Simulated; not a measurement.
# Ni2Tm4P4, PBE: a self-consistent calculation at fixed positions

Program: an electronic-structure code (development build), plane waves with its own PAW datasets. The cell is a known structure type with other elements put in, then strained and with its atoms displaced. It was generated, and needn't be a real material.

## Input

Lengths are in Å, energies in eV and positions fractional. Keys for the starting density, mixing and convergence are left out.

```yaml
crystal:
  lattice:
    - [4.105877, -0.002862, -0.037392]
    - [-2.055417, 3.562509, 0.00513]
    - [-0.125818, -0.052707, 13.86207]
  atoms:
    - { symbol: Ni, position: [0.005129, 0.006406, 0.250266] }
    - { symbol: Ni, position: [0.996082, 0.99067, 0.749834] }
    - { symbol: Tm, position: [0.3404, 0.686425, 0.615684] }
    - { symbol: Tm, position: [0.66, 0.332957, 0.115904] }
    - { symbol: Tm, position: [0.340744, 0.676138, 0.881272] }
    - { symbol: Tm, position: [0.667206, 0.330989, 0.381502] }
    - { symbol: P, position: [0.007171, 0.01039, 0.998684] }
    - { symbol: P, position: [0.006277, 0.011464, 0.496768] }
    - { symbol: P, position: [0.331038, 0.658639, 0.25061] }
    - { symbol: P, position: [0.677158, 0.325567, 0.746868] }
kpoints:
  mp_grid: { grid: [5, 5, 2], shift: [0.5, 0.5, 0.0] }
magnetization:
  spin_polarized: false
scf:
  occupations: { method: fermi_dirac }
  lower_state_search: "off"
hamiltonian:
  pseudopotentials: { kind: paw }
  xc: pbe
basis:
  ecutwfc: 420
```

## Result

- Free energy: -66358.9582 eV per cell, -6635.8958 eV per atom (its zero depends on the PAW datasets)
- Energy extrapolated to zero smearing: -66358.1338 eV per cell
- Valence electrons: 148
- k-points at the start of the run: 26
- Spin: not polarised

Electrons near each atom are the smooth valence density's integral over a sphere (radii in Å: Ni 1.38, Tm 1.40, P 1.39). The spheres may overlap, only waves up to 11 Å⁻¹ are summed, and the values aren't ionic charges.

| Atom | Electrons |
|---|---|
| Ni 1 | 17.72 |
| Ni 2 | 17.72 |
| Tm 3 | 20.82 |
| Tm 4 | 20.82 |
| Tm 5 | 20.82 |
| Tm 6 | 20.83 |
| P 7 | 4.50 |
| P 8 | 4.48 |
| P 9 | 4.65 |
| P 10 | 4.66 |

Long-wave Fourier components of the smooth valence density, as its integral over the cell times exp(-iG·r), in electrons:

| h k l | d, Å | Re | Im |
|---|---|---|---|
| 0 0 1 | 13.860 | -0.20 | -0.06 |
| 0 0 2 | 6.930 | -25.6 | 0.28 |
| 0 0 3 | 4.620 | 0.25 | -0.13 |
| 0 1 0 | 3.561 | 0.53 | 1.08 |
| 1 -1 0 | 3.559 | -3.71 | -1.06 |
| 1 0 0 | 3.554 | -4.25 | 0.20 |
| 0 0 4 | 3.465 | -28.1 | -1.97 |
| 1 0 -1 | 3.459 | -34.2 | 0.45 |
| 1 -1 -1 | 3.457 | 35.8 | 1.21 |
| 0 1 -1 | 3.455 | 37.0 | -2.44 |
| 0 1 1 | 3.443 | -38.7 | 1.29 |
| 1 -1 1 | 3.437 | -33.0 | -1.70 |
| 1 0 1 | 3.427 | 33.1 | -0.42 |
| 1 0 -2 | 3.188 | -25.0 | -0.79 |

This state isn't known to be the ground state.
